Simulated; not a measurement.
# TlCrBa3Co2O5, PBE +U: a self-consistent calculation at fixed positions

Program: an electronic-structure code (development build), plane waves with its own PAW datasets. The cell is a crystal's, with a point defect. It was generated, and needn't be a real material.

## Input

Lengths are in Å, energies in eV and positions fractional. Keys for the starting density, mixing and convergence are left out.

```yaml
crystal:
  lattice:
    - [0.024479, 4.063369, 0.016258]
    - [3.907308, 0.024479, -0.042291]
    - [2.089207, 1.996519, -11.980003]
  atoms:
    - { symbol: Tl, position: [0.588287, 0.5938, 0.826533] }
    - { symbol: Cr, position: [0.417928, 0.387509, 0.149826] }
    - { symbol: Ba, position: [0.98861, 0.01539, 0.001652] }
    - { symbol: Ba, position: [0.180431, 0.128306, 0.662724] }
    - { symbol: Ba, position: [0.829506, 0.807344, 0.326371] }
    - { symbol: Co, position: [0.706671, 0.677656, 0.574899] }
    - { symbol: Co, position: [0.292789, 0.28834, 0.427312] }
    - { symbol: O, position: [0.468025, 0.544151, 0.992355] }
    - { symbol: O, position: [0.626959, 0.048382, 0.814787] }
    - { symbol: O, position: [0.068131, 0.633703, 0.803508] }
    - { symbol: O, position: [0.397424, 0.889494, 0.176816] }
    - { symbol: O, position: [0.898658, 0.420676, 0.197532] }
kpoints:
  mp_grid: { grid: [5, 5, 2], shift: [0.0, 0.5, 0.5] }
magnetization:
  spin_polarized: true
scf:
  occupations: { method: gaussian, width: 0.0876 }
hamiltonian:
  pseudopotentials: { kind: paw }
  xc: pbe
  hubbard:
    projectors: all-electron-ortho-atomic
    sites:
      - { species: Co, l: d, u: 4.41, j: 0.71 }
      - { species: Cr, l: d, u: 5.01, j: 0.9 }
basis:
  ecutwfc: 420
```

## Result

- Free energy: -45751.6208 eV per cell, -3812.6351 eV per atom (its zero depends on the PAW datasets)
- Energy extrapolated to zero smearing: -45751.6177 eV per cell
- Valence electrons: 121
- k-points at the start of the run: 25
- Spin: collinear
- Total spin moment of the cell: about 3.1 μB

Electrons near each atom are the smooth valence density's integral over a sphere (radii in Å: Tl 1.40, Cr 1.40, Ba 1.40, Co 1.39, O 0.95). The spheres may overlap, only waves up to 11 Å⁻¹ are summed, and the values aren't ionic charges. The spin moments are the program's own, from other spheres that don't overlap.

| Atom | Electrons | Spin moment, μB |
|---|---|---|
| Tl 1 | 12.48 | 0.00 |
| Cr 2 | 13.75 | 2.39 |
| Ba 3 | 7.42 | 0.01 |
| Ba 4 | 7.59 | 0.00 |
| Ba 5 | 7.56 | 0.00 |
| Co 6 | 16.23 | 1.97 |
| Co 7 | 16.20 | -1.97 |
| O 8 | 5.78 | 0.01 |
| O 9 | 5.89 | 0.00 |
| O 10 | 5.79 | 0.01 |
| O 11 | 5.71 | 0.01 |
| O 12 | 5.66 | -0.03 |

Long-wave Fourier components of the smooth valence density, as its integral over the cell times exp(-iG·r), in electrons:

| h k l | d, Å | Re | Im |
|---|---|---|---|
| 0 0 1 | 11.965 | -1.17 | 0.22 |
| 0 0 2 | 5.982 | -2.12 | -3.65 |
| 1 0 0 | 4.011 | -18.4 | 0.01 |
| 1 0 1 | 4.000 | -18.4 | 0.28 |
| 0 0 3 | 3.988 | -21.9 | -3.48 |
| 0 1 1 | 3.869 | -16.8 | 3.02 |
| 0 1 0 | 3.842 | -18.4 | 1.98 |
| 1 0 -1 | 3.632 | 8.97 | -2.20 |
| 1 0 2 | 3.608 | 1.85 | -0.19 |
| 0 1 2 | 3.538 | 2.32 | -0.20 |
| 0 1 -1 | 3.479 | 14.6 | -0.84 |
| 1 0 -2 | 3.110 | -7.56 | -6.78 |
| 1 0 3 | 3.085 | -8.84 | 2.55 |
| 0 1 3 | 3.058 | -7.99 | 0.28 |

This state isn't known to be the ground state.
